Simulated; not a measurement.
# La2O6Co2, PBE: a self-consistent calculation at fixed positions

Program: an electronic-structure code (development build), plane waves with its own PAW datasets. The cell is a known structure type with other elements put in, at an estimated volume. It was generated, and needn't be a real material.

## Input

Lengths are in Å, energies in eV and positions fractional. Keys for the starting density, mixing and convergence are left out.

```yaml
crystal:
  lattice:
    - [2.7246, 1.573044, 4.383818]
    - [-2.7246, 1.573044, 4.383818]
    - [0.0, -3.146099, 4.383818]
  atoms:
    - { symbol: La, position: [0.75, 0.75, 0.75] }
    - { symbol: La, position: [0.25, 0.25, 0.25] }
    - { symbol: O, position: [0.8067, 0.6933, 0.25] }
    - { symbol: O, position: [0.25, 0.8067, 0.6933] }
    - { symbol: O, position: [0.6933, 0.25, 0.8067] }
    - { symbol: O, position: [0.1933, 0.3067, 0.75] }
    - { symbol: O, position: [0.75, 0.1933, 0.3067] }
    - { symbol: O, position: [0.3067, 0.75, 0.1933] }
    - { symbol: Co, position: [0.0, 0.0, 0.0], spin: 3.0 }
    - { symbol: Co, position: [0.5, 0.5, 0.5], spin: 3.0 }
kpoints:
  mp_grid: { grid: [4, 4, 4], shift: [0.0, 0.0, 0.0] }
magnetization:
  spin_polarized: true
  magnetic_field: -11.16
scf:
  occupations: { method: fermi_dirac }
hamiltonian:
  pseudopotentials: { kind: paw }
  xc: pbe
basis:
  ecutwfc: 420
```

## Result

- Free energy: -26164.5303 eV per cell, -2616.4530 eV per atom (its zero depends on the PAW datasets)
- Energy extrapolated to zero smearing: -26164.4147 eV per cell
- Valence electrons: 92
- k-points at the start of the run: 13
- Spin: collinear
- Total spin moment of the cell: about -2.7 μB

Electrons near each atom are the smooth valence density's integral over a sphere (radii in Å: La 1.40, O 0.95, Co 1.39). The spheres may overlap, only waves up to 11 Å⁻¹ are summed, and the values aren't ionic charges. The spin moments are the program's own, from other spheres that don't overlap.

| Atom | Electrons | Spin moment, μB |
|---|---|---|
| La 1 | 8.20 | 0.00 |
| La 2 | 8.20 | 0.00 |
| O 3 | 5.69 | -0.04 |
| O 4 | 5.69 | -0.04 |
| O 5 | 5.69 | -0.04 |
| O 6 | 5.69 | -0.04 |
| O 7 | 5.69 | -0.04 |
| O 8 | 5.69 | -0.04 |
| Co 9 | 17.62 | -1.13 |
| Co 10 | 17.62 | -1.13 |

Long-wave Fourier components of the smooth valence density, as its integral over the cell times exp(-iG·r), in electrons:

| h k l | d, Å | Re | Im |
|---|---|---|---|
| 1 1 0 | 3.834 | 25.0 | 0.00 |
| 0 1 1 | 3.834 | 25.0 | 0.00 |
| 1 0 1 | 3.834 | 25.0 | 0.00 |
| 0 1 -1 | 2.725 | 21.0 | 0.00 |
| 1 0 -1 | 2.725 | 21.0 | 0.00 |
| 1 -1 0 | 2.725 | 21.0 | 0.00 |
| 1 1 2 | 2.698 | 22.8 | 0.00 |
| 1 2 1 | 2.698 | 22.8 | 0.00 |
| 2 1 1 | 2.698 | 22.8 | 0.00 |
| 0 1 2 | 2.314 | 9.84 | 0.00 |
| 0 2 1 | 2.314 | -9.84 | 0.00 |
| 1 2 0 | 2.314 | 9.84 | 0.00 |
| 2 1 0 | 2.314 | -9.84 | 0.00 |
| 1 0 2 | 2.314 | -9.84 | 0.00 |

This state isn't known to be the ground state.
